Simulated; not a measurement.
# Sr2InTaO6, r2SCAN: a self-consistent calculation at fixed positions

Program: an electronic-structure code (development build), plane waves with its own PAW datasets. The cell is a slab in vacuum. It was generated, and needn't be a real material.

## Input

Lengths are in Å, energies in eV and positions fractional. Keys for the starting density, mixing and convergence are left out.

```yaml
crystal:
  lattice:
    - [5.819506, 0.0, 0.0]
    - [-3.001029, -4.952791, 0.0]
    - [0.0, 0.0, 20.55804253]
  atoms:
    - { symbol: Sr, position: [0.537786, 0.468715, 0.5784512] }
    - { symbol: Sr, position: [0.86352, 0.132977, 0.46669376] }
    - { symbol: In, position: [0.207795, 0.803171, 0.52503431] }
    - { symbol: Ta, position: [0.538706, 0.471933, 0.41346349] }
    - { symbol: O, position: [0.029903, 0.452619, 0.58098316] }
    - { symbol: O, position: [0.375283, 0.147204, 0.46357004] }
    - { symbol: O, position: [0.558999, 0.954953, 0.57480375] }
    - { symbol: O, position: [0.328559, 0.602414, 0.45981242] }
    - { symbol: O, position: [0.859125, 0.663497, 0.47559417] }
    - { symbol: O, position: [0.077521, 0.980521, 0.58653651] }
kpoints:
  mp_grid: { grid: [4, 4, 1], shift: [0.0, 0.5, 0.0] }
magnetization:
  spin_polarized: false
scf:
  occupations: { method: fermi_dirac }
  lower_state_search: "off"
hamiltonian:
  pseudopotentials: { kind: paw }
  xc: r2scan
efield:
  axis: 3
  dipole_correction: true
  amplitude: -0.096
basis:
  ecutwfc: 500
```

## Result

- Free energy: -26076.4561 eV per cell, -2607.6456 eV per atom (its zero depends on the PAW datasets)
- Energy extrapolated to zero smearing: -26076.3373 eV per cell
- Valence electrons: 82
- k-points at the start of the run: 8
- Spin: not polarised

Electrons near each atom are the smooth valence density's integral over a sphere (radii in Å: Sr 1.40, In 1.40, Ta 1.40, O 0.95). The spheres may overlap, only waves up to 11 Å⁻¹ are summed, and the values aren't ionic charges.

| Atom | Electrons |
|---|---|
| Sr 1 | 7.93 |
| Sr 2 | 7.98 |
| In 3 | 12.10 |
| Ta 4 | 11.31 |
| O 5 | 5.47 |
| O 6 | 5.72 |
| O 7 | 5.52 |
| O 8 | 5.69 |
| O 9 | 5.70 |
| O 10 | 5.51 |

Long-wave Fourier components of the smooth valence density, as the integral over the cell of the density times exp(-iG·r), in electrons:

| h k l | d, Å | Re | Im |
|---|---|---|---|
| 0 0 1 | 20.558 | -74.8 | 3.09 |
| 0 0 2 | 10.279 | 55.8 | -5.17 |
| 0 0 3 | 6.853 | -31.4 | 5.12 |
| 0 0 4 | 5.139 | 8.44 | -2.27 |
| 1 -1 0 | 5.058 | 2.82 | -8.05 |
| 1 0 0 | 4.977 | -6.60 | -6.72 |
| 0 1 0 | 4.953 | -6.54 | 5.61 |
| 1 -1 1 | 4.911 | -1.57 | 2.32 |
| 1 -1 -1 | 4.911 | -1.04 | 12.3 |
| 1 0 1 | 4.837 | 7.70 | 11.8 |
| 1 0 -1 | 4.837 | 2.72 | 1.63 |
| 0 1 1 | 4.815 | 2.61 | -1.08 |
| 0 1 -1 | 4.815 | 7.52 | -10.7 |
| 1 -1 2 | 4.538 | -2.36 | 3.12 |

This state isn't known to be the ground state.
